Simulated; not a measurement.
# Te6Ga6, PBE: a self-consistent calculation at fixed positions

Program: an electronic-structure code (development build), plane waves with its own PAW datasets. The cell is disordered. It was generated, and needn't be a real material.

## Input

Lengths are in Å, energies in eV and positions fractional. Keys for the starting density, mixing and convergence are left out.

```yaml
crystal:
  lattice:
    - [8.116659, -0.264997, 0.529819]
    - [-1.000837, 6.621889, -0.405484]
    - [-1.49268, 2.711531, 6.97374]
  atoms:
    - { symbol: Te, position: [0.826867, 0.327204, 0.887233] }
    - { symbol: Te, position: [0.854474, 0.27917, 0.470808] }
    - { symbol: Te, position: [0.554079, 0.793935, 0.822097] }
    - { symbol: Te, position: [0.798777, 0.75956, 0.521483] }
    - { symbol: Ga, position: [0.259025, 0.390193, 0.862026] }
    - { symbol: Ga, position: [0.171826, 0.644817, 0.457549] }
    - { symbol: Ga, position: [0.160878, 0.97459, 0.657968] }
    - { symbol: Ga, position: [0.475208, 0.666114, 0.247731] }
    - { symbol: Te, position: [0.529295, 0.170982, 0.18094] }
    - { symbol: Te, position: [0.051851, 0.930669, 0.054969] }
    - { symbol: Ga, position: [0.497677, 0.279344, 0.604381] }
    - { symbol: Ga, position: [0.177486, 0.299871, 0.264882] }
kpoints:
  mp_grid: { grid: [3, 3, 3], shift: [0.5, 0.5, 0.0] }
magnetization:
  spin_polarized: false
scf:
  occupations: { method: fermi_dirac }
  lower_state_search: "off"
hamiltonian:
  pseudopotentials: { kind: paw }
  xc: pbe
basis:
  ecutwfc: 420
```

## Result

- Free energy: -64575.9092 eV per cell, -5381.3258 eV per atom (its zero depends on the PAW datasets)
- Energy extrapolated to zero smearing: -64575.7810 eV per cell
- Valence electrons: 174
- k-points at the start of the run: 14
- Spin: not polarised

Electrons near each atom are the smooth valence density's integral over a sphere (radii in Å: Te 1.40, Ga 1.40). The spheres may overlap, only waves up to 11 Å⁻¹ are summed, and the values aren't ionic charges.

| Atom | Electrons |
|---|---|
| Te 1 | 13.85 |
| Te 2 | 13.93 |
| Te 3 | 13.94 |
| Te 4 | 13.90 |
| Ga 5 | 11.59 |
| Ga 6 | 11.61 |
| Ga 7 | 11.59 |
| Ga 8 | 11.58 |
| Te 9 | 13.93 |
| Te 10 | 13.95 |
| Ga 11 | 11.58 |
| Ga 12 | 11.60 |

Long-wave Fourier components of the smooth valence density, as the integral over the cell of the density times exp(-iG·r), in electrons:

| h k l | d, Å | Re | Im |
|---|---|---|---|
| 1 0 0 | 7.963 | -1.55 | -4.74 |
| 0 0 1 | 7.185 | -12.3 | 3.09 |
| 0 1 0 | 6.277 | -1.41 | -13.8 |
| 0 1 1 | 5.663 | 4.80 | -5.19 |
| 1 0 -1 | 5.602 | 1.55 | -8.25 |
| 1 -1 0 | 5.323 | 5.35 | 3.66 |
| 1 -1 -1 | 5.143 | 0.36 | 5.49 |
| 1 0 1 | 5.102 | -14.9 | -4.33 |
| 1 1 0 | 4.612 | 8.07 | -0.74 |
| 1 1 1 | 4.222 | 12.9 | -9.50 |
| 0 1 -1 | 4.141 | 11.8 | -9.34 |
| 2 0 0 | 3.981 | 3.44 | -12.4 |
| 1 -1 1 | 3.740 | 10.9 | 8.82 |
| 0 1 2 | 3.634 | -0.12 | -24.4 |

This state isn't known to be the ground state.
